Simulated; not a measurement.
# Bi2Cd2Se2S4, HSE06: a self-consistent calculation at fixed positions

Program: an electronic-structure code (development build), plane waves with its own PAW datasets. The cell is a known structure type with other elements put in, at an estimated volume. It was generated, and needn't be a real material.

## Input

Lengths are in Å, energies in eV and positions fractional. Keys for the starting density, mixing and convergence are left out.

```yaml
crystal:
  lattice:
    - [0.0, 3.890385, 0.0]
    - [6.338117, -1.945193, 0.0]
    - [0.145286, 0.0, -9.4585]
  atoms:
    - { symbol: Bi, position: [0.28679, 0.57358, 0.31286] }
    - { symbol: Bi, position: [0.71321, 0.42642, 0.68714] }
    - { symbol: Cd, position: [0.0, 0.0, 0.5] }
    - { symbol: Cd, position: [0.0, 0.0, 0.0] }
    - { symbol: Se, position: [0.36088, 0.72176, 0.9234] }
    - { symbol: Se, position: [0.63912, 0.27824, 0.0766] }
    - { symbol: S, position: [0.92128, 0.84256, 0.25835] }
    - { symbol: S, position: [0.07872, 0.15744, 0.74165] }
    - { symbol: S, position: [0.35803, 0.71606, 0.55798] }
    - { symbol: S, position: [0.64197, 0.28394, 0.44202] }
kpoints:
  mp_grid: { grid: [3, 2, 1], shift: [0, 0, 0] }
magnetization:
  spin_polarized: false
scf:
  occupations: { method: fermi_dirac }
hamiltonian:
  pseudopotentials: { kind: paw }
  xc: hse06
basis:
  ecutwfc: 420
```

## Result

The hybrid ran on the mesh above. Its free energy and density were then corrected to a 5×3×2 mesh, by adding the change that a PBE run showed between the two meshes.

- Free energy: -55869.8949 eV per cell, -5586.9895 eV per atom (its zero depends on the PAW datasets)
- Valence electrons: 126
- k-points at the start of the run: 4
- Spin: not polarised

Electrons near each atom are the smooth valence density's integral over a sphere (radii in Å: Bi 1.40, Cd 1.40, Se 1.40, S 1.32). The spheres may overlap, only waves up to 11 Å⁻¹ are summed, and the values aren't ionic charges.

| Atom | Electrons |
|---|---|
| Bi 1 | 12.73 |
| Bi 2 | 12.73 |
| Cd 3 | 18.78 |
| Cd 4 | 18.74 |
| Se 5 | 14.79 |
| Se 6 | 14.79 |
| S 7 | 5.41 |
| S 8 | 5.41 |
| S 9 | 5.40 |
| S 10 | 5.40 |

Long-wave Fourier components of the smooth valence density, as its integral over the cell times exp(-iG·r), in electrons:

| h k l | d, Å | Re | Im |
|---|---|---|---|
| 0 0 1 | 9.459 | 5.60 | 0.00 |
| 0 1 0 | 6.337 | 11.8 | 0.00 |
| 0 1 1 | 5.303 | 6.70 | 0.00 |
| 0 1 -1 | 5.228 | 3.82 | 0.00 |
| 0 0 2 | 4.729 | 31.0 | 0.00 |
| 0 1 2 | 3.818 | 13.3 | 0.00 |
| 0 1 -2 | 3.763 | 57.0 | 0.00 |
| 1 0 0 | 3.719 | 12.1 | 0.00 |
| 1 -1 0 | 3.719 | 12.1 | 0.00 |
| 1 0 1 | 3.466 | -11.2 | 0.00 |
| 1 -1 -1 | 3.466 | -11.2 | 0.00 |
| 1 0 -1 | 3.456 | -5.55 | 0.00 |
| 1 -1 1 | 3.456 | -5.55 | 0.00 |
| 0 2 0 | 3.169 | 9.14 | 0.00 |

This state isn't known to be the ground state.
